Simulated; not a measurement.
# Sb2ZrH2O6, r2SCAN: a self-consistent calculation at fixed positions

Program: an electronic-structure code (development build), plane waves with its own PAW datasets. The cell is a known structure type with other elements put in, at an estimated volume, with no exact symmetry. It was generated, and needn't be a real material.

## Input

Lengths are in Å, energies in eV and positions fractional. Keys for the starting density, mixing and convergence are left out.

```yaml
crystal:
  lattice:
    - [5.83388676, -0.02062013, 0.07457765]
    - [-2.93480045, 4.99117029, -0.14791159]
    - [0.07679398, -0.13153225, 5.88198922]
  atoms:
    - { symbol: Sb, position: [0.339755, 0.683586, 0.273688] }
    - { symbol: Sb, position: [0.679281, 0.376787, 0.722663] }
    - { symbol: Zr, position: [0.996088, 0.996741, 0.998729] }
    - { symbol: H, position: [0.313578, 0.681348, 0.544259] }
    - { symbol: H, position: [0.656158, 0.298523, 0.45384] }
    - { symbol: O, position: [0.159203, 0.809669, 0.226449] }
    - { symbol: O, position: [0.175256, 0.361309, 0.237623] }
    - { symbol: O, position: [0.600007, 0.804729, 0.215673] }
    - { symbol: O, position: [0.82916, 0.158961, 0.781212] }
    - { symbol: O, position: [0.840386, 0.672334, 0.771697] }
    - { symbol: O, position: [0.346831, 0.191586, 0.800275] }
kpoints:
  mp_grid: { grid: [4, 4, 3], shift: [0.0, 0.0, 0.5] }
magnetization:
  spin_polarized: false
scf:
  occupations: { method: fermi_dirac }
  lower_state_search: "off"
hamiltonian:
  pseudopotentials: { kind: paw }
  xc: r2scan
basis:
  ecutwfc: 500
```

## Result

- Free energy: -20616.1992 eV per cell, -1874.1999 eV per atom (its zero depends on the PAW datasets)
- Energy extrapolated to zero smearing: -20616.1992 eV per cell
- Valence electrons: 80
- k-points at the start of the run: 26
- Spin: not polarised

Electrons near each atom are the smooth valence density's integral over a sphere (radii in Å: Sb 1.40, Zr 1.40, H 0.66, O 0.95). The spheres may overlap, only waves up to 11 Å⁻¹ are summed, and the values aren't ionic charges.

| Atom | Electrons |
|---|---|
| Sb 1 | 18.14 |
| Sb 2 | 15.70 |
| Zr 3 | 9.84 |
| H 4 | 0.78 |
| H 5 | 0.73 |
| O 6 | 6.07 |
| O 7 | 6.06 |
| O 8 | 6.72 |
| O 9 | 5.74 |
| O 10 | 6.32 |
| O 11 | 5.90 |

Long-wave Fourier components of the smooth valence density, as its integral over the cell times exp(-iG·r), in electrons:

| h k l | d, Å | Re | Im |
|---|---|---|---|
| 0 0 1 | 5.876 | 9.55 | -0.32 |
| 1 -1 0 | 5.046 | 0.80 | 0.24 |
| 1 0 0 | 5.019 | 0.07 | -0.76 |
| 0 1 0 | 4.977 | -2.26 | 3.80 |
| 1 -1 1 | 3.916 | 38.0 | 4.99 |
| 0 1 -1 | 3.884 | -15.1 | 0.84 |
| 1 0 -1 | 3.817 | 37.0 | -2.65 |
| 1 0 1 | 3.816 | -18.8 | 2.30 |
| 1 -1 -1 | 3.746 | -16.5 | -4.51 |
| 0 1 1 | 3.717 | 36.1 | -1.44 |
| 0 0 2 | 2.938 | -34.5 | 1.33 |
| 2 -1 0 | 2.916 | 15.9 | -0.91 |
| 1 -2 0 | 2.892 | 14.1 | 6.45 |
| 1 1 0 | 2.876 | 15.0 | -2.57 |

This state isn't known to be the ground state.
